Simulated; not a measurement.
# Ti4O6, r2SCANh: a self-consistent calculation at fixed positions

Program: an electronic-structure code (development build), plane waves with its own PAW datasets. The cell is strained, with displaced atoms. It was generated, and needn't be a real material.

## Input

Lengths are in Å, energies in eV and positions fractional. Keys for the starting density, mixing and convergence are left out.

```yaml
crystal:
  lattice:
    - [5.51533796, 0.01025665, -0.00559485]
    - [3.02616717, 4.60801911, 0.02310343]
    - [3.01623739, 1.65767976, 4.29486691]
  atoms:
    - { symbol: Ti, position: [0.10311701, 0.07165086, 0.12614611] }
    - { symbol: Ti, position: [0.38141337, 0.41142855, 0.39496751] }
    - { symbol: Ti, position: [0.9118224, 0.8805879, 0.88420887] }
    - { symbol: Ti, position: [0.61064187, 0.60366301, 0.59909478] }
    - { symbol: O, position: [0.6888588, 0.80245279, 0.26888365] }
    - { symbol: O, position: [0.25043115, 0.68852843, 0.82162439] }
    - { symbol: O, position: [0.79601542, 0.25224592, 0.70917397] }
    - { symbol: O, position: [0.31673224, 0.19694643, 0.76080931] }
    - { symbol: O, position: [0.75644171, 0.29967099, 0.19277064] }
    - { symbol: O, position: [0.20125576, 0.75684031, 0.29628792] }
kpoints:
  mp_grid: { grid: [3, 3, 3], shift: [0, 0, 0] }
magnetization:
  spin_polarized: false
scf:
  occupations: { method: gaussian, width: 0.0993 }
hamiltonian:
  pseudopotentials: { kind: paw }
  xc: r2scanh
basis:
  ecutwfc: 500
```

## Result

The hybrid ran on the mesh above. Its free energy and density were then corrected to a 4×4×4 mesh, by adding the change that an r2SCAN run showed between the two meshes.

- Free energy: -13414.0065 eV per cell, -1341.4007 eV per atom (its zero depends on the PAW datasets)
- Valence electrons: 84
- k-points at the start of the run: 14
- Spin: not polarised

Electrons near each atom are the smooth valence density's integral over a sphere (radii in Å: Ti 1.40, O 0.95). The spheres may overlap, only waves up to 11 Å⁻¹ are summed, and the values aren't ionic charges.

| Atom | Electrons |
|---|---|
| Ti 1 | 15.74 |
| Ti 2 | 14.63 |
| Ti 3 | 14.52 |
| Ti 4 | 15.46 |
| O 5 | 6.34 |
| O 6 | 6.34 |
| O 7 | 6.29 |
| O 8 | 6.14 |
| O 9 | 6.18 |
| O 10 | 6.83 |

Long-wave Fourier components of the smooth valence density, as its integral over the cell times exp(-iG·r), in electrons:

| h k l | d, Å | Re | Im |
|---|---|---|---|
| 1 1 1 | 4.614 | 0.10 | -0.50 |
| 1 0 0 | 4.316 | 0.47 | -0.88 |
| 0 0 1 | 4.288 | -0.34 | -0.74 |
| 0 1 0 | 4.287 | -0.12 | 2.67 |
| 0 1 1 | 3.802 | 18.1 | -1.02 |
| 1 1 0 | 3.783 | 19.4 | 0.62 |
| 1 0 1 | 3.769 | 15.9 | -1.74 |
| 2 1 1 | 2.751 | -30.7 | 0.21 |
| 1 2 1 | 2.748 | -30.2 | -1.68 |
| 1 1 2 | 2.744 | -31.5 | -1.39 |
| 1 0 -1 | 2.620 | 18.2 | -0.71 |
| 1 -1 0 | 2.614 | 16.5 | -1.58 |
| 0 1 -1 | 2.596 | 16.0 | 1.30 |
| 1 2 2 | 2.366 | -0.15 | -2.80 |

This state isn't known to be the ground state.
